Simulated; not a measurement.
# ScB2Co3, LDA: a self-consistent calculation at fixed positions

Program: an electronic-structure code (development build), plane waves with its own PAW datasets. The cell is strained, with displaced atoms. It was generated, and needn't be a real material.

## Input

Lengths are in Å, energies in eV and positions fractional. Keys for the starting density, mixing and convergence are left out.

```yaml
crystal:
  lattice:
    - [4.940752, -0.104705, 0.117267]
    - [-2.561053, 4.068269, -0.002247]
    - [0.072255, 0.040118, 3.088694]
  atoms:
    - { symbol: Sc, position: [0.970422, 0.96905, 0.032564] }
    - { symbol: B, position: [0.303111, 0.642774, 0.016371] }
    - { symbol: B, position: [0.652485, 0.275097, 0.941238] }
    - { symbol: Co, position: [0.534346, 0.997508, 0.510441] }
    - { symbol: Co, position: [0.52394, 0.530942, 0.427726] }
    - { symbol: Co, position: [0.043381, 0.573538, 0.510086] }
kpoints:
  mp_grid: { grid: [5, 5, 6], shift: [0.5, 0.5, 0.0] }
magnetization:
  spin_polarized: false
scf:
  occupations: { method: fermi_dirac, width: 0.0582 }
  lower_state_search: "off"
hamiltonian:
  pseudopotentials: { kind: paw }
  xc: lda
basis:
  ecutwfc: 420
```

## Result

- Free energy: -17578.7689 eV per cell, -2929.7948 eV per atom (its zero depends on the PAW datasets)
- Energy extrapolated to zero smearing: -17578.7449 eV per cell
- Valence electrons: 68
- k-points at the start of the run: 76
- Spin: not polarised

Electrons near each atom are the smooth valence density's integral over a sphere (radii in Å: Sc 1.40, B 1.15, Co 1.39). The spheres may overlap, only waves up to 11 Å⁻¹ are summed, and the values aren't ionic charges.

| Atom | Electrons |
|---|---|
| Sc 1 | 9.90 |
| B 2 | 3.28 |
| B 3 | 3.18 |
| Co 4 | 17.98 |
| Co 5 | 17.42 |
| Co 6 | 17.76 |

Long-wave Fourier components of the smooth valence density, as its integral over the cell times exp(-iG·r), in electrons:

| h k l | d, Å | Re | Im |
|---|---|---|---|
| 1 -1 0 | 4.289 | -8.35 | 1.49 |
| 1 0 0 | 4.121 | -8.38 | 2.60 |
| 0 1 0 | 4.012 | -6.29 | 10.5 |
| 0 0 1 | 3.085 | -28.0 | -4.94 |
| 1 0 1 | 2.537 | 15.2 | 3.56 |
| 1 -1 1 | 2.537 | 16.7 | -8.63 |
| 0 1 1 | 2.480 | 14.4 | -2.32 |
| 1 -1 -1 | 2.474 | 15.4 | 6.94 |
| 2 -1 0 | 2.466 | -5.34 | -1.70 |
| 0 1 -1 | 2.413 | 11.5 | -10.1 |
| 1 0 -1 | 2.407 | 13.5 | -3.71 |
| 1 -2 0 | 2.397 | -6.14 | 5.01 |
| 1 1 0 | 2.308 | -2.44 | 8.23 |
| 2 -2 0 | 2.144 | 32.7 | 0.10 |

This state isn't known to be the ground state.
